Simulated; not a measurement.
# Ge4N4O2, a composed functional: a self-consistent calculation at fixed positions

Program: an electronic-structure code (development build), plane waves with its own PAW datasets. The cell is strained, with displaced atoms. It was generated, and needn't be a real material.

## Input

Lengths are in Å, energies in eV and positions fractional. Keys for the starting density, mixing and convergence are left out.

```yaml
crystal:
  lattice:
    - [4.659517, 2.775949, 0.069658]
    - [4.583678, -2.652679, 0.045462]
    - [-0.063144, -0.021572, -5.017466]
  atoms:
    - { symbol: Ge, position: [0.29367, 0.005428, 0.575933] }
    - { symbol: Ge, position: [0.667876, 0.997106, 0.113947] }
    - { symbol: Ge, position: [0.978315, 0.679209, 0.604033] }
    - { symbol: Ge, position: [0.019849, 0.312196, 0.106903] }
    - { symbol: "N", position: [0.332336, 0.039359, 0.244353] }
    - { symbol: "N", position: [0.66237, 0.952183, 0.749535] }
    - { symbol: "N", position: [0.941729, 0.659591, 0.259387] }
    - { symbol: "N", position: [0.053295, 0.324708, 0.738599] }
    - { symbol: O, position: [0.270957, 0.712382, 0.759542] }
    - { symbol: O, position: [0.688235, 0.295816, 0.2684] }
kpoints:
  mp_grid: { grid: [4, 4, 4], shift: [0.0, 0.5, 0.5] }
magnetization:
  spin_polarized: false
scf:
  occupations: { method: fermi_dirac, width: 0.0675 }
  lower_state_search: "off"
hamiltonian:
  pseudopotentials: { kind: paw }
  xc: { exchange: { slater: 0.67, rpw86: 0.33 }, correlation: lda }
basis:
  ecutwfc: 420
```

## Result

- Free energy: -19705.1034 eV per cell, -1970.5103 eV per atom (its zero depends on the PAW datasets)
- Energy extrapolated to zero smearing: -19705.1034 eV per cell
- Valence electrons: 88
- k-points at the start of the run: 32
- Spin: not polarised

Electrons near each atom are the smooth valence density's integral over a sphere (radii in Å: Ge 1.40, N 1.02, O 0.95). The spheres may overlap, only waves up to 11 Å⁻¹ are summed, and the values aren't ionic charges.

| Atom | Electrons |
|---|---|
| Ge 1 | 14.43 |
| Ge 2 | 14.39 |
| Ge 3 | 14.67 |
| Ge 4 | 14.22 |
| N 5 | 5.35 |
| N 6 | 5.08 |
| N 7 | 5.25 |
| N 8 | 5.19 |
| O 9 | 5.66 |
| O 10 | 5.62 |

Long-wave Fourier components of the smooth valence density, as the integral over the cell of the density times exp(-iG·r), in electrons:

| h k l | d, Å | Re | Im |
|---|---|---|---|
| 0 0 1 | 5.016 | -2.45 | -2.35 |
| 1 0 0 | 4.736 | 14.9 | -1.19 |
| 0 1 0 | 4.625 | 14.8 | -0.34 |
| 1 1 0 | 4.619 | -23.3 | -1.02 |
| 1 0 -1 | 3.478 | -15.7 | 9.36 |
| 1 1 -1 | 3.441 | 0.28 | -0.40 |
| 1 0 1 | 3.410 | 12.0 | 15.2 |
| 0 1 -1 | 3.409 | 15.3 | -11.5 |
| 0 1 1 | 3.391 | -16.1 | -14.9 |
| 1 1 1 | 3.357 | -1.47 | 3.24 |
| 1 -1 0 | 2.713 | -21.5 | -1.85 |
| 2 1 0 | 2.710 | -33.0 | -4.31 |
| 1 2 0 | 2.648 | -26.6 | -2.13 |
| 0 0 2 | 2.508 | -9.40 | -31.3 |

This state isn't known to be the ground state.
